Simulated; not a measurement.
# Ge2AuAl2CuO2Ca2Br2, a composed functional: a self-consistent calculation at fixed positions

Program: an electronic-structure code (development build), plane waves with its own PAW datasets. The cell is a stack of two films. It was generated, and needn't be a real material.

## Input

Lengths are in Å, energies in eV and positions fractional. Keys for the starting density, mixing and convergence are left out.

```yaml
crystal:
  lattice:
    - [4.075869, 0.05811, 0.022171]
    - [-0.05811, -4.046983, -0.089145]
    - [0.087307, 0.351048, 15.563909]
  atoms:
    - { symbol: Ge, position: [0.580754, 0.13317, 0.171469] }
    - { symbol: Ge, position: [0.09795, 0.636696, 0.35316] }
    - { symbol: Au, position: [0.081095, 0.664596, 0.056931] }
    - { symbol: Al, position: [0.573655, 0.661298, 0.263364] }
    - { symbol: Al, position: [0.076397, 0.134617, 0.260889] }
    - { symbol: Cu, position: [0.694326, 0.020596, 0.468949] }
    - { symbol: O, position: [0.709776, 0.521251, 0.468543] }
    - { symbol: O, position: [0.186858, 0.004195, 0.465082] }
    - { symbol: Ca, position: [0.190164, 0.512528, 0.57722] }
    - { symbol: Ca, position: [0.691285, 0.012141, 0.924538] }
    - { symbol: Br, position: [0.183956, 0.517542, 0.835648] }
    - { symbol: Br, position: [0.683335, 0.012858, 0.65933] }
kpoints:
  mp_grid: { grid: [5, 5, 2], shift: [0.5, 0.0, 0.5] }
magnetization:
  spin_polarized: true
scf:
  occupations: { method: fermi_dirac, width: 0.0347 }
hamiltonian:
  pseudopotentials: { kind: paw }
  xc: { exchange: { rpbe: 0.6, b88: 0.4 }, correlation: pbesol }
basis:
  ecutwfc: 420
```

## Result

- Free energy: -39919.0536 eV per cell, -3326.5878 eV per atom (its zero depends on the PAW datasets)
- Energy extrapolated to zero smearing: -39919.0432 eV per cell
- Valence electrons: 118
- k-points at the start of the run: 25
- Spin: collinear, with every site's spin moment under 0.01 μB

Electrons near each atom are the smooth valence density's integral over a sphere (radii in Å: Ge 1.40, Au 1.40, Al 1.40, Cu 1.40, O 0.95, Ca 1.40, Br 1.40). The spheres may overlap, only waves up to 11 Å⁻¹ are summed, and the values aren't ionic charges.

| Atom | Electrons |
|---|---|
| Ge 1 | 13.05 |
| Ge 2 | 13.00 |
| Au 3 | 17.70 |
| Al 4 | 2.34 |
| Al 5 | 2.33 |
| Cu 6 | 18.67 |
| O 7 | 5.56 |
| O 8 | 5.57 |
| Ca 9 | 8.31 |
| Ca 10 | 8.28 |
| Br 11 | 6.08 |
| Br 12 | 6.11 |

Long-wave Fourier components of the smooth valence density, as its integral over the cell times exp(-iG·r), in electrons:

| h k l | d, Å | Re | Im |
|---|---|---|---|
| 0 0 1 | 15.552 | -15.0 | -20.9 |
| 0 0 2 | 7.776 | 29.9 | 2.02 |
| 0 0 3 | 5.184 | -15.3 | -13.8 |
| 1 0 0 | 4.074 | 7.19 | 7.34 |
| 0 1 0 | 4.043 | 8.98 | 11.3 |
| 0 1 -1 | 3.956 | -10.5 | 5.38 |
| 1 0 1 | 3.951 | 4.18 | -10.2 |
| 1 0 -1 | 3.932 | 3.72 | -6.15 |
| 0 0 4 | 3.888 | -0.60 | 8.06 |
| 0 1 1 | 3.871 | -3.79 | 1.84 |
| 0 1 -2 | 3.654 | 13.1 | 8.17 |
| 1 0 2 | 3.624 | 4.47 | 13.6 |
| 1 0 -2 | 3.594 | 10.2 | 2.28 |
| 0 1 2 | 3.524 | 1.09 | 10.9 |

This state isn't known to be the ground state.
